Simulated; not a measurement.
# CuO2Ca2Br2, PBE +U: a self-consistent calculation at fixed positions

Program: an electronic-structure code (development build), plane waves with its own PAW datasets. The cell is strained, with displaced atoms. It was generated, and needn't be a real material.

## Input

Lengths are in Å, energies in eV and positions fractional. Keys for the starting density, mixing and convergence are left out.

```yaml
crystal:
  lattice:
    - [0.000339, 3.93295, 0.014941]
    - [3.925756, 0.000339, -0.016204]
    - [1.999144, 1.933362, -8.759271]
  atoms:
    - { symbol: Cu, position: [0.01131, 0.021365, 0.996306], spin: 1.0 }
    - { symbol: O, position: [0.508065, 0.9913, 0.994462] }
    - { symbol: O, position: [0.019129, 0.492364, 0.999359] }
    - { symbol: Ca, position: [0.372694, 0.383683, 0.184287] }
    - { symbol: Ca, position: [0.583614, 0.603329, 0.803562] }
    - { symbol: Br, position: [0.148608, 0.175364, 0.660982] }
    - { symbol: Br, position: [0.836263, 0.798939, 0.342423] }
kpoints:
  mp_grid: { grid: [5, 5, 2], shift: [0.5, 0.0, 0.0] }
magnetization:
  spin_polarized: true
scf:
  occupations: { method: fermi_dirac, width: 0.0311 }
hamiltonian:
  pseudopotentials: { kind: paw }
  xc: pbe
  hubbard:
    projectors: all-electron-ortho-atomic
    sites: [{ species: Cu, l: d, u_eff: 3.73 }]
    double_counting: amf
basis:
  ecutwfc: 420
```

## Result

- Free energy: -16968.4211 eV per cell, -2424.0602 eV per atom (its zero depends on the PAW datasets)
- Energy extrapolated to zero smearing: -16968.4210 eV per cell
- Valence electrons: 65
- k-points at the start of the run: 26
- Spin: collinear
- Total spin moment of the cell: about 0.8 μB

Electrons near each atom are the smooth valence density's integral over a sphere (radii in Å: Cu 1.40, O 0.95, Ca 1.40, Br 1.40). The spheres may overlap, only waves up to 11 Å⁻¹ are summed, and the values aren't ionic charges. The spin moments are the program's own, from other spheres that don't overlap.

| Atom | Electrons | Spin moment, μB |
|---|---|---|
| Cu 1 | 19.05 | 0.61 |
| O 2 | 5.66 | 0.09 |
| O 3 | 5.68 | 0.08 |
| Ca 4 | 8.43 | 0.00 |
| Ca 5 | 8.40 | 0.00 |
| Br 6 | 6.13 | 0.00 |
| Br 7 | 6.12 | 0.00 |

Eigenvalues of the Hubbard occupation matrices (spin up; spin down):

- Cu 1 3d: 0.96 0.98 1.00 1.00 1.00; 0.39 0.98 0.99 1.00 1.00

Long-wave Fourier components of the smooth valence density, as its integral over the cell times exp(-iG·r), in electrons:

| h k l | d, Å | Re | Im |
|---|---|---|---|
| 0 0 1 | 8.758 | 29.8 | 0.96 |
| 0 0 2 | 4.379 | 12.8 | 0.48 |
| 1 0 0 | 3.844 | 9.93 | -2.72 |
| 0 1 1 | 3.837 | 8.81 | -2.15 |
| 1 0 1 | 3.831 | 7.73 | -3.18 |
| 0 1 0 | 3.824 | 8.49 | -2.25 |
| 1 0 -1 | 3.273 | 11.5 | -1.65 |
| 0 1 2 | 3.270 | 9.62 | -1.21 |
| 1 0 2 | 3.251 | 10.0 | -0.78 |
| 0 1 -1 | 3.245 | 11.8 | -3.05 |
| 0 0 3 | 2.919 | 18.5 | 0.18 |
| 1 1 1 | 2.779 | 20.1 | 0.39 |
| 1 -1 0 | 2.778 | 20.6 | 2.93 |
| 1 -1 -1 | 2.657 | 7.82 | 2.13 |

This state isn't known to be the ground state.
